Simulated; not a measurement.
# C2H6, r2SCAN: a self-consistent calculation at fixed positions

Program: an electronic-structure code (development build), plane waves with its own PAW datasets. The system is an isolated atom, molecule or cluster in a periodic box.

## Input

Lengths are in Å, energies in eV and positions fractional. Keys for the starting density, mixing and convergence are left out.

```yaml
crystal:
  lattice:
    - [13.485645, 0.0, 0.0]
    - [0.0, 12.810833, 0.0]
    - [0.0, 0.0, 13.045491]
  atoms:
    - { symbol: C, position: [0.554141203, 0.481156655, 0.518754123] }
    - { symbol: C, position: [0.462987711, 0.523114778, 0.465705808] }
    - { symbol: H, position: [0.608477493, 0.54268521, 0.525684847] }
    - { symbol: H, position: [0.583665091, 0.412146016, 0.475858941] }
    - { symbol: H, position: [0.529212694, 0.455317687, 0.595267549] }
    - { symbol: H, position: [0.442138633, 0.462259324, 0.404732451] }
    - { symbol: H, position: [0.391522507, 0.52577454, 0.502690359] }
    - { symbol: H, position: [0.482837094, 0.587853984, 0.420525869] }
kpoints:
  mp_grid: { grid: [1, 1, 1], shift: [0.0, 0.0, 0.0] }
magnetization:
  spin_polarized: false
scf:
  occupations: { method: fixed }
  lower_state_search: "off"
hamiltonian:
  pseudopotentials: { kind: paw }
  xc: r2scan
basis:
  ecutwfc: 500
```

## Result

- Free energy: -600.1885 eV per cell, -75.0236 eV per atom (its zero depends on the PAW datasets)
- Valence electrons: 14
- k-points at the start of the run: 1
- Spin: not polarised

Electrons near each atom are the smooth valence density's integral over a sphere (radii in Å: C 1.06, H 0.66). The spheres may overlap, only waves up to 11 Å⁻¹ are summed, and the values aren't ionic charges.

| Atom | Electrons |
|---|---|
| C 1 | 4.62 |
| C 2 | 4.66 |
| H 3 | 0.90 |
| H 4 | 0.85 |
| H 5 | 0.87 |
| H 6 | 0.83 |
| H 7 | 0.89 |
| H 8 | 0.93 |

Long-wave Fourier components of the smooth valence density, as its integral over the cell times exp(-iG·r), in electrons:

| h k l | d, Å | Re | Im |
|---|---|---|---|
| 1 0 0 | 13.486 | -12.7 | 0.62 |
| 0 0 1 | 13.046 | -13.0 | -0.81 |
| 0 1 0 | 12.811 | -13.2 | 0.02 |
| 1 0 1 | 9.376 | 11.1 | 0.14 |
| 1 0 -1 | 9.376 | 12.5 | -1.42 |
| 1 1 0 | 9.288 | 12.4 | -0.57 |
| 1 -1 0 | 9.288 | 11.4 | -0.51 |
| 0 1 1 | 9.140 | 12.6 | 0.68 |
| 0 1 -1 | 9.140 | 12.0 | -0.75 |
| 1 1 1 | 7.566 | -11.2 | -0.11 |
| 1 1 -1 | 7.566 | -12.0 | 1.32 |
| 1 -1 1 | 7.566 | -9.62 | -0.15 |
| 1 -1 -1 | 7.566 | -11.6 | 1.20 |
| 2 0 0 | 6.743 | 9.30 | -0.95 |

This state isn't known to be the ground state.
